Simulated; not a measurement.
# PdSr2O3, r2SCAN: a self-consistent calculation at fixed positions

Program: an electronic-structure code (development build), plane waves with its own PAW datasets. The cell is strained, with displaced atoms. It was generated, and needn't be a real material.

## Input

Lengths are in Å, energies in eV and positions fractional. Keys for the starting density, mixing and convergence are left out.

```yaml
crystal:
  lattice:
    - [0.003839, 3.949286, -0.003141]
    - [3.502238, 0.003407, 0.00501]
    - [1.743936, 1.98141, -6.352526]
  atoms:
    - { symbol: Pd, position: [0.490842, 0.985109, 0.009761] }
    - { symbol: Sr, position: [0.152506, 0.609825, 0.713052] }
    - { symbol: Sr, position: [0.834737, 0.318137, 0.301867] }
    - { symbol: O, position: [0.271433, 0.820061, 0.336145] }
    - { symbol: O, position: [0.668966, 0.12245, 0.71898] }
    - { symbol: O, position: [0.012202, 0.992817, 0.975952] }
kpoints:
  mp_grid: { grid: [5, 5, 3], shift: [0.0, 0.5, 0.5] }
magnetization:
  spin_polarized: false
scf:
  occupations: { method: gaussian, width: 0.1542 }
  lower_state_search: "off"
hamiltonian:
  pseudopotentials: { kind: paw }
  xc: r2scan
basis:
  ecutwfc: 500
```

## Result

- Free energy: -15806.9841 eV per cell, -2634.4974 eV per atom (its zero depends on the PAW datasets)
- Energy extrapolated to zero smearing: -15806.9841 eV per cell
- Valence electrons: 56
- k-points at the start of the run: 38
- Spin: not polarised

Electrons near each atom are the smooth valence density's integral over a sphere (radii in Å: Pd 1.40, Sr 1.40, O 0.95). The spheres may overlap, only waves up to 11 Å⁻¹ are summed, and the values aren't ionic charges.

| Atom | Electrons |
|---|---|
| Pd 1 | 17.95 |
| Sr 2 | 8.20 |
| Sr 3 | 8.10 |
| O 4 | 5.69 |
| O 5 | 5.75 |
| O 6 | 5.78 |

Long-wave Fourier components of the smooth valence density, as the integral over the cell of the density times exp(-iG·r), in electrons:

| h k l | d, Å | Re | Im |
|---|---|---|---|
| 0 0 1 | 6.353 | 13.2 | 0.82 |
| 1 0 1 | 3.773 | -8.54 | 0.34 |
| 1 0 0 | 3.770 | -5.12 | -1.61 |
| 0 1 0 | 3.379 | 16.5 | 0.98 |
| 0 1 1 | 3.374 | 16.3 | 0.20 |
| 0 0 2 | 3.177 | 1.40 | 3.03 |
| 1 0 2 | 2.891 | -7.26 | 0.98 |
| 1 0 -1 | 2.886 | -7.08 | 0.03 |
| 0 1 -1 | 2.703 | 14.2 | 0.39 |
| 0 1 2 | 2.695 | 13.8 | 3.46 |
| 1 1 1 | 2.623 | -21.5 | -3.67 |
| 1 -1 0 | 2.618 | -21.6 | 1.23 |
| 1 1 0 | 2.425 | 0.99 | 0.71 |
| 1 1 2 | 2.424 | -3.43 | 1.04 |

This state isn't known to be the ground state.
